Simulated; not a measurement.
# F6YCs2Na, a composed functional: a self-consistent calculation at fixed positions

Program: an electronic-structure code (development build), plane waves with its own PAW datasets. The cell is strained, with displaced atoms. It was generated, and needn't be a real material.

## Input

Lengths are in Å, energies in eV and positions fractional. Keys for the starting density, mixing and convergence are left out.

```yaml
crystal:
  lattice:
    - [0.005988, 4.48601, 4.530829]
    - [4.578403, -0.018822, 4.55564]
    - [4.567297, 4.499715, -0.007717]
  atoms:
    - { symbol: F, position: [0.73783, 0.262015, 0.229518] }
    - { symbol: F, position: [0.241689, 0.742323, 0.243161] }
    - { symbol: F, position: [0.236382, 0.752914, 0.756611] }
    - { symbol: F, position: [0.753159, 0.250909, 0.737175] }
    - { symbol: F, position: [0.220686, 0.249581, 0.772553] }
    - { symbol: F, position: [0.765436, 0.72963, 0.252463] }
    - { symbol: "Y", position: [0.987621, 0.007768, 0.025673] }
    - { symbol: Cs, position: [0.244031, 0.255493, 0.243954] }
    - { symbol: Cs, position: [0.750269, 0.770468, 0.73933] }
    - { symbol: Na, position: [0.497412, 0.496032, 0.490273] }
kpoints:
  mp_grid: { grid: [2, 2, 2], shift: [0, 0, 0] }
magnetization:
  spin_polarized: false
scf:
  occupations: { method: cold, width: 0.2371 }
hamiltonian:
  pseudopotentials: { kind: paw }
  xc:
    exchange: pbe
    correlation: pbe
    exx: { coeff: 0.327, omega: 0.255 }
basis:
  ecutwfc: 420
```

## Result

The hybrid ran on the mesh above. Its free energy and density were then corrected to a 4×4×4 mesh, by adding the change that a PBE run showed between the two meshes.

- Free energy: -21558.1702 eV per cell, -2155.8170 eV per atom (its zero depends on the PAW datasets)
- Valence electrons: 80
- k-points at the start of the run: 8
- Spin: not polarised

Electrons near each atom are the smooth valence density's integral over a sphere (radii in Å: F 0.96, Y 1.40, Cs 1.40, Na 1.40). The spheres may overlap, only waves up to 11 Å⁻¹ are summed, and the values aren't ionic charges.

| Atom | Electrons |
|---|---|
| F 1 | 6.78 |
| F 2 | 6.77 |
| F 3 | 6.73 |
| F 4 | 6.74 |
| F 5 | 6.76 |
| F 6 | 6.75 |
| Y 7 | 8.90 |
| Cs 8 | 6.70 |
| Cs 9 | 6.70 |
| Na 10 | 8.39 |

Long-wave Fourier components of the smooth valence density, as its integral over the cell times exp(-iG·r), in electrons:

| h k l | d, Å | Re | Im |
|---|---|---|---|
| 0 1 0 | 5.263 | -0.94 | -0.63 |
| 0 0 1 | 5.246 | 1.54 | -1.70 |
| 1 1 1 | 5.234 | 0.90 | -1.58 |
| 1 0 0 | 5.224 | 2.70 | 0.58 |
| 0 1 1 | 4.570 | 16.9 | 0.38 |
| 1 1 0 | 4.547 | 17.3 | 0.71 |
| 1 0 1 | 4.502 | 17.0 | -0.64 |
| 1 2 1 | 3.229 | 7.54 | -0.86 |
| 1 0 -1 | 3.217 | 7.94 | -1.57 |
| 0 1 -1 | 3.211 | 7.62 | -2.76 |
| 1 -1 0 | 3.209 | 7.48 | -0.35 |
| 1 1 2 | 3.205 | 7.68 | -4.04 |
| 2 1 1 | 3.188 | 7.70 | 0.20 |
| 0 2 1 | 2.756 | -4.88 | -2.02 |

This state isn't known to be the ground state.
